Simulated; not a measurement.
# Ba2CeYbO6, r2SCAN: a self-consistent calculation at fixed positions

Program: an electronic-structure code (development build), plane waves with its own PAW datasets. The cell is a known structure type with other elements put in, at an estimated volume. It was generated, and needn't be a real material.

## Input

Lengths are in Å, energies in eV and positions fractional. Keys for the starting density, mixing and convergence are left out.

```yaml
crystal:
  lattice:
    - [0.0, 4.239101, 4.239101]
    - [4.239101, 0.0, 4.239101]
    - [4.239101, 4.239101, 0.0]
  atoms:
    - { symbol: Ba, position: [0.25, 0.25, 0.25] }
    - { symbol: Ba, position: [0.75, 0.75, 0.75] }
    - { symbol: Ce, position: [0.5, 0.5, 0.5] }
    - { symbol: Yb, position: [0.0, 0.0, 0.0] }
    - { symbol: O, position: [0.752, 0.248, 0.248] }
    - { symbol: O, position: [0.248, 0.752, 0.248] }
    - { symbol: O, position: [0.248, 0.752, 0.752] }
    - { symbol: O, position: [0.752, 0.248, 0.752] }
    - { symbol: O, position: [0.248, 0.248, 0.752] }
    - { symbol: O, position: [0.752, 0.752, 0.248] }
kpoints:
  mp_grid: { grid: [4, 4, 4], shift: [0.0, 0.0, 0.0] }
magnetization:
  spin_polarized: false
scf:
  occupations: { method: fermi_dirac }
  lower_state_search: standard
hamiltonian:
  pseudopotentials: { kind: paw }
  xc: r2scan
basis:
  ecutwfc: 500
```

## Result

- Free energy: -35750.8734 eV per cell, -3575.0873 eV per atom (its zero depends on the PAW datasets)
- Energy extrapolated to zero smearing: -35750.7385 eV per cell
- Valence electrons: 92
- k-points at the start of the run: 8
- Spin: not polarised

Electrons near each atom are the smooth valence density's integral over a sphere (radii in Å: Ba 1.40, Ce 1.40, Yb 1.40, O 0.95). The spheres may overlap, only waves up to 11 Å⁻¹ are summed, and the values aren't ionic charges.

| Atom | Electrons |
|---|---|
| Ba 1 | 7.35 |
| Ba 2 | 7.35 |
| Ce 3 | 9.96 |
| Yb 4 | 22.67 |
| O 5 | 5.73 |
| O 6 | 5.73 |
| O 7 | 5.73 |
| O 8 | 5.73 |
| O 9 | 5.73 |
| O 10 | 5.73 |

Long-wave Fourier components of the smooth valence density, as its integral over the cell times exp(-iG·r), in electrons:

| h k l | d, Å | Re | Im |
|---|---|---|---|
| 0 0 1 | 4.895 | 12.6 | 0.00 |
| 0 1 0 | 4.895 | 12.6 | 0.00 |
| 1 0 0 | 4.895 | 12.6 | 0.00 |
| 1 1 1 | 4.895 | 12.6 | 0.00 |
| 0 1 1 | 4.239 | 26.0 | 0.00 |
| 1 0 1 | 4.239 | 26.0 | 0.00 |
| 1 1 0 | 4.239 | 26.0 | 0.00 |
| 0 1 -1 | 2.998 | 18.6 | 0.00 |
| 1 0 -1 | 2.998 | 18.6 | 0.00 |
| 1 1 2 | 2.998 | 18.6 | 0.00 |
| 1 2 1 | 2.998 | 18.6 | 0.00 |
| 1 -1 0 | 2.998 | 18.6 | 0.00 |
| 2 1 1 | 2.998 | 18.6 | 0.00 |
| 1 1 -1 | 2.556 | 11.3 | 0.00 |

This state isn't known to be the ground state.
